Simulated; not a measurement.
# Se4In2Zn, r2SCAN: a self-consistent calculation at fixed positions

Program: an electronic-structure code (development build), plane waves with its own PAW datasets. The cell matches entry 1537376 of the Crystallography Open Database, at 0.992 times its volume per atom.

## Input

Lengths are in Å, energies in eV and positions fractional. Keys for the starting density, mixing and convergence are left out.

```yaml
crystal:
  lattice:
    - [0.0, 5.695544, 0.0]
    - [5.695544, 0.0, 0.0]
    - [2.847772, 2.847772, -5.694546]
  atoms:
    - { symbol: Se, position: [0.35, 0.39, 0.74] }
    - { symbol: Se, position: [0.61, 0.09, 0.26] }
    - { symbol: Se, position: [0.91, 0.87, 0.74] }
    - { symbol: Se, position: [0.13, 0.65, 0.26] }
    - { symbol: In, position: [0.75, 0.25, 0.5] }
    - { symbol: Zn, position: [0.0, 0.0, 0.0] }
    - { symbol: In, position: [0.5, 0.5, 0.0] }
kpoints:
  mp_grid: { grid: [4, 4, 3], shift: [0.0, 0.0, 0.5] }
magnetization:
  spin_polarized: false
scf:
  occupations: { method: gaussian, width: 0.0456 }
  lower_state_search: "off"
hamiltonian:
  pseudopotentials: { kind: paw }
  xc: r2scan
basis:
  ecutwfc: 500
```

## Result

- Free energy: -36467.0554 eV per cell, -5209.5793 eV per atom (its zero depends on the PAW datasets)
- Energy extrapolated to zero smearing: -36467.0554 eV per cell
- Valence electrons: 102
- k-points at the start of the run: 26
- Spin: not polarised

Electrons near each atom are the smooth valence density's integral over a sphere (radii in Å: Se 1.40, In 1.40, Zn 1.40). The spheres may overlap, only waves up to 11 Å⁻¹ are summed, and the values aren't ionic charges.

| Atom | Electrons |
|---|---|
| Se 1 | 15.12 |
| Se 2 | 15.12 |
| Se 3 | 15.12 |
| Se 4 | 15.12 |
| In 5 | 11.53 |
| Zn 6 | 11.36 |
| In 7 | 11.51 |

Long-wave Fourier components of the smooth valence density, as its integral over the cell times exp(-iG·r), in electrons:

| h k l | d, Å | Re | Im |
|---|---|---|---|
| 0 0 1 | 5.694 | 7.02 | 0.00 |
| 0 1 0 | 5.094 | 2.35 | -5.25 |
| 0 1 1 | 5.094 | 2.35 | 5.25 |
| 1 0 0 | 5.094 | 2.35 | 5.25 |
| 1 0 1 | 5.094 | 2.35 | -5.25 |
| 1 1 1 | 4.027 | 8.88 | 0.00 |
| 1 -1 0 | 4.027 | 8.88 | 0.00 |
| 1 1 0 | 3.288 | 25.1 | 45.3 |
| 1 1 2 | 3.288 | 25.1 | -45.3 |
| 1 -1 1 | 3.288 | 25.1 | 45.3 |
| 1 -1 -1 | 3.288 | 25.1 | -45.3 |
| 0 1 2 | 3.159 | -1.33 | -11.3 |
| 0 1 -1 | 3.159 | -1.33 | 11.3 |
| 1 0 2 | 3.159 | -1.33 | 11.3 |

This state isn't known to be the ground state.
